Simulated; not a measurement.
# Na2O2I2, PBE: a self-consistent calculation at fixed positions

Program: an electronic-structure code (development build), plane waves with its own PAW datasets. The cell is a known structure type with other elements put in, at an estimated volume. It was generated, and needn't be a real material.

## Input

Lengths are in Å, energies in eV and positions fractional. Keys for the starting density, mixing and convergence are left out.

```yaml
crystal:
  lattice:
    - [3.847562, 0.0, 0.0]
    - [0.0, 3.847562, 0.0]
    - [0.0, 0.0, 8.851415]
  atoms:
    - { symbol: Na, position: [0.0, 0.5, 0.12] }
    - { symbol: Na, position: [0.5, 0.0, 0.88] }
    - { symbol: O, position: [0.0, 0.0, 0.0] }
    - { symbol: O, position: [0.5, 0.5, 0.0] }
    - { symbol: I, position: [0.0, 0.5, 0.675] }
    - { symbol: I, position: [0.5, 0.0, 0.325] }
kpoints:
  mp_grid: { grid: [5, 5, 2], shift: [0.0, 0.0, 0.0] }
magnetization:
  spin_polarized: false
scf:
  occupations: { method: fermi_dirac, width: 0.1091 }
  lower_state_search: "off"
hamiltonian:
  pseudopotentials: { kind: paw }
  xc: pbe
basis:
  ecutwfc: 420
```

## Result

- Free energy: -19129.1816 eV per cell, -3188.1969 eV per atom (its zero depends on the PAW datasets)
- Energy extrapolated to zero smearing: -19129.0000 eV per cell
- Valence electrons: 64
- k-points at the start of the run: 12
- Spin: not polarised

Electrons near each atom are the smooth valence density's integral over a sphere (radii in Å: Na 1.40, O 0.95, I 1.40). The spheres may overlap, only waves up to 11 Å⁻¹ are summed, and the values aren't ionic charges.

| Atom | Electrons |
|---|---|
| Na 1 | 8.62 |
| Na 2 | 8.62 |
| O 3 | 5.35 |
| O 4 | 5.35 |
| I 5 | 14.93 |
| I 6 | 14.93 |

Long-wave Fourier components of the smooth valence density, as its integral over the cell times exp(-iG·r), in electrons:

| h k l | d, Å | Re | Im |
|---|---|---|---|
| 0 0 1 | 8.851 | 9.82 | 0.00 |
| 0 0 2 | 4.426 | -3.66 | 0.00 |
| 0 1 1 | 3.529 | 0.00 | -10.7 |
| 0 1 -1 | 3.529 | 0.00 | 10.7 |
| 1 0 1 | 3.529 | 0.00 | 10.7 |
| 1 0 -1 | 3.529 | 0.00 | -10.7 |
| 0 0 3 | 2.950 | 19.8 | 0.00 |
| 0 1 2 | 2.904 | 0.00 | 29.0 |
| 0 1 -2 | 2.904 | 0.00 | -29.0 |
| 1 0 2 | 2.904 | 0.00 | -29.0 |
| 1 0 -2 | 2.904 | 0.00 | 29.0 |
| 1 1 0 | 2.721 | -22.9 | 0.00 |
| 1 -1 0 | 2.721 | -22.9 | 0.00 |
| 1 1 1 | 2.601 | 6.76 | 0.00 |

This state isn't known to be the ground state.
